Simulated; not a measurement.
# PNi, r2SCAN: a self-consistent calculation at fixed positions

Program: an electronic-structure code (development build), plane waves with its own PAW datasets. The cell is a known structure type with other elements put in, then strained and with its atoms displaced. It was generated, and needn't be a real material.

## Input

Lengths are in Å, energies in eV and positions fractional. Keys for the starting density, mixing and convergence are left out.

```yaml
crystal:
  lattice:
    - [2.947821, 0.115706, 0.032622]
    - [0.115706, 2.97338, 0.0281]
    - [0.032622, 0.0281, 2.997294]
  atoms:
    - { symbol: P, position: [0.967097, 0.963101, 0.961466] }
    - { symbol: Ni, position: [0.443614, 0.421747, 0.49409] }
kpoints:
  mp_grid: { grid: [6, 6, 6], shift: [0.0, 0.5, 0.5] }
magnetization:
  spin_polarized: false
scf:
  occupations: { method: cold, width: 0.1883 }
  lower_state_search: "off"
hamiltonian:
  pseudopotentials: { kind: paw }
  xc: r2scan
basis:
  ecutwfc: 500
```

## Result

- Free energy: -6604.1979 eV per cell, -3302.0990 eV per atom (its zero depends on the PAW datasets)
- Energy extrapolated to zero smearing: -6604.1985 eV per cell
- Valence electrons: 23
- k-points at the start of the run: 108
- Spin: not polarised

Electrons near each atom are the smooth valence density's integral over a sphere (radii in Å: P 1.39, Ni 1.38). The spheres may overlap, only waves up to 11 Å⁻¹ are summed, and the values aren't ionic charges.

| Atom | Electrons |
|---|---|
| P 1 | 4.53 |
| Ni 2 | 17.70 |

Long-wave Fourier components of the smooth valence density, as its integral over the cell times exp(-iG·r), in electrons:

| h k l | d, Å | Re | Im |
|---|---|---|---|
| 0 0 1 | 2.996 | -12.0 | -0.07 |
| 0 1 0 | 2.966 | -10.3 | -6.04 |
| 1 0 0 | 2.941 | -11.0 | -4.36 |
| 1 1 0 | 2.175 | 7.93 | 8.66 |
| 0 1 1 | 2.127 | 9.94 | 5.78 |
| 1 0 1 | 2.121 | 10.6 | 4.39 |
| 0 1 -1 | 2.090 | 10.2 | 4.81 |
| 1 0 -1 | 2.077 | 10.7 | 3.39 |
| 1 -1 0 | 2.012 | 10.7 | -1.46 |
| 1 1 1 | 1.784 | -5.98 | -7.29 |
| 1 1 -1 | 1.737 | -6.40 | -6.67 |
| 1 -1 1 | 1.672 | -8.95 | 0.86 |
| 1 -1 -1 | 1.668 | -8.84 | 1.57 |
| 0 0 2 | 1.498 | 7.67 | 0.49 |

This state isn't known to be the ground state.
